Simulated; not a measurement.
# Sc3Ag3Sn3, PBE: a self-consistent calculation at fixed positions

Program: an electronic-structure code (development build), plane waves with its own PAW datasets. The cell is disordered. It was generated, and needn't be a real material.

## Input

Lengths are in Å, energies in eV and positions fractional. Keys for the starting density, mixing and convergence are left out.

```yaml
crystal:
  lattice:
    - [4.458613, -1.056186, 1.556259]
    - [-0.295368, 7.404029, -0.555319]
    - [-3.684622, 2.050013, 4.892749]
  atoms:
    - { symbol: Sc, position: [0.721133, 0.468178, 0.87249] }
    - { symbol: Sc, position: [0.538709, 0.100625, 0.684829] }
    - { symbol: Sc, position: [0.255593, 0.412849, 0.304523] }
    - { symbol: Ag, position: [0.596327, 0.742509, 0.064358] }
    - { symbol: Ag, position: [0.049114, 0.860707, 0.858086] }
    - { symbol: Ag, position: [0.158188, 0.227839, 0.931824] }
    - { symbol: Sn, position: [0.678212, 0.150343, 0.259234] }
    - { symbol: Sn, position: [0.099663, 0.953112, 0.307847] }
    - { symbol: Sn, position: [0.564013, 0.765207, 0.473858] }
kpoints:
  mp_grid: { grid: [4, 3, 3], shift: [0.5, 0.0, 0.0] }
magnetization:
  spin_polarized: false
scf:
  occupations: { method: fermi_dirac }
  lower_state_search: "off"
hamiltonian:
  pseudopotentials: { kind: paw }
  xc: pbe
basis:
  ecutwfc: 420
```

## Result

- Free energy: -47250.1336 eV per cell, -5250.0148 eV per atom (its zero depends on the PAW datasets)
- Energy extrapolated to zero smearing: -47250.0113 eV per cell
- Valence electrons: 132
- k-points at the start of the run: 18
- Spin: not polarised

Electrons near each atom are the smooth valence density's integral over a sphere (radii in Å: Sc 1.40, Ag 1.40, Sn 1.40). The spheres may overlap, only waves up to 11 Å⁻¹ are summed, and the values aren't ionic charges.

| Atom | Electrons |
|---|---|
| Sc 1 | 9.50 |
| Sc 2 | 9.53 |
| Sc 3 | 9.48 |
| Ag 4 | 18.17 |
| Ag 5 | 18.14 |
| Ag 6 | 18.22 |
| Sn 7 | 12.51 |
| Sn 8 | 12.51 |
| Sn 9 | 12.48 |

Long-wave Fourier components of the smooth valence density, as the integral over the cell of the density times exp(-iG·r), in electrons:

| h k l | d, Å | Re | Im |
|---|---|---|---|
| 0 1 0 | 6.986 | 23.2 | 6.78 |
| 0 0 1 | 5.919 | 24.6 | -4.90 |
| 0 1 1 | 5.057 | -2.80 | -1.31 |
| 1 0 0 | 4.440 | -5.01 | 0.39 |
| 1 -1 -1 | 4.285 | -2.24 | -4.69 |
| 1 0 -1 | 4.198 | 12.2 | -11.7 |
| 1 -1 0 | 4.139 | 24.7 | 3.55 |
| 0 1 -1 | 4.118 | -3.92 | -0.91 |
| 0 2 0 | 3.493 | -22.3 | 8.99 |
| 1 1 0 | 3.449 | -2.71 | -11.4 |
| 0 2 1 | 3.321 | -20.2 | 2.15 |
| 1 -2 -1 | 3.276 | 12.9 | 14.0 |
| 1 1 -1 | 3.162 | -5.51 | -11.1 |
| 1 0 1 | 3.134 | 13.6 | 7.40 |

This state isn't known to be the ground state.
